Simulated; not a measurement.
# FeI2, r2SCAN: a self-consistent calculation at fixed positions

Program: an electronic-structure code (development build), plane waves with its own PAW datasets. The cell is a known structure type with other elements put in, at an estimated volume. It was generated, and needn't be a real material.

## Input

Lengths are in Å, energies in eV and positions fractional. Keys for the starting density, mixing and convergence are left out.

```yaml
crystal:
  lattice:
    - [4.148948, 0.0, 0.0]
    - [-2.074474, 3.5931, 0.0]
    - [0.0, 0.0, 6.844655]
  atoms:
    - { symbol: Fe, position: [0.0, 0.0, 0.0] }
    - { symbol: I, position: [0.33333, 0.66667, 0.25] }
    - { symbol: I, position: [0.66667, 0.33333, 0.75] }
kpoints:
  mp_grid: { grid: [5, 5, 3], shift: [0.0, 0.0, 0.5] }
magnetization:
  spin_polarized: false
scf:
  occupations: { method: fermi_dirac }
  lower_state_search: "off"
hamiltonian:
  pseudopotentials: { kind: paw }
  xc: r2scan
basis:
  ecutwfc: 500
```

## Result

- Free energy: -19540.8253 eV per cell, -6513.6084 eV per atom (its zero depends on the PAW datasets)
- Energy extrapolated to zero smearing: -19540.8234 eV per cell
- Valence electrons: 50
- k-points at the start of the run: 12
- Spin: not polarised

Electrons near each atom are the smooth valence density's integral over a sphere (radii in Å: Fe 1.40, I 1.40). The spheres may overlap, only waves up to 11 Å⁻¹ are summed, and the values aren't ionic charges.

| Atom | Electrons |
|---|---|
| Fe 1 | 14.95 |
| I 2 | 15.03 |
| I 3 | 15.03 |

Long-wave Fourier components of the smooth valence density, as its integral over the cell times exp(-iG·r), in electrons:

| h k l | d, Å | Re | Im |
|---|---|---|---|
| 0 0 1 | 6.845 | 14.8 | 0.00 |
| 0 1 0 | 3.593 | 0.83 | 0.00 |
| 1 0 0 | 3.593 | 0.83 | 0.00 |
| 1 -1 0 | 3.593 | 0.83 | 0.00 |
| 0 0 2 | 3.422 | -10.2 | 0.00 |
| 0 1 1 | 3.181 | 30.0 | 0.00 |
| 0 1 -1 | 3.181 | -6.65 | 0.00 |
| 1 0 1 | 3.181 | -6.65 | 0.00 |
| 1 0 -1 | 3.181 | 30.0 | 0.00 |
| 1 -1 1 | 3.181 | 30.0 | 0.00 |
| 1 -1 -1 | 3.181 | -6.65 | 0.00 |
| 0 1 2 | 2.478 | 18.4 | 0.00 |
| 0 1 -2 | 2.478 | 18.4 | 0.00 |
| 1 0 2 | 2.478 | 18.4 | 0.00 |

This state isn't known to be the ground state.
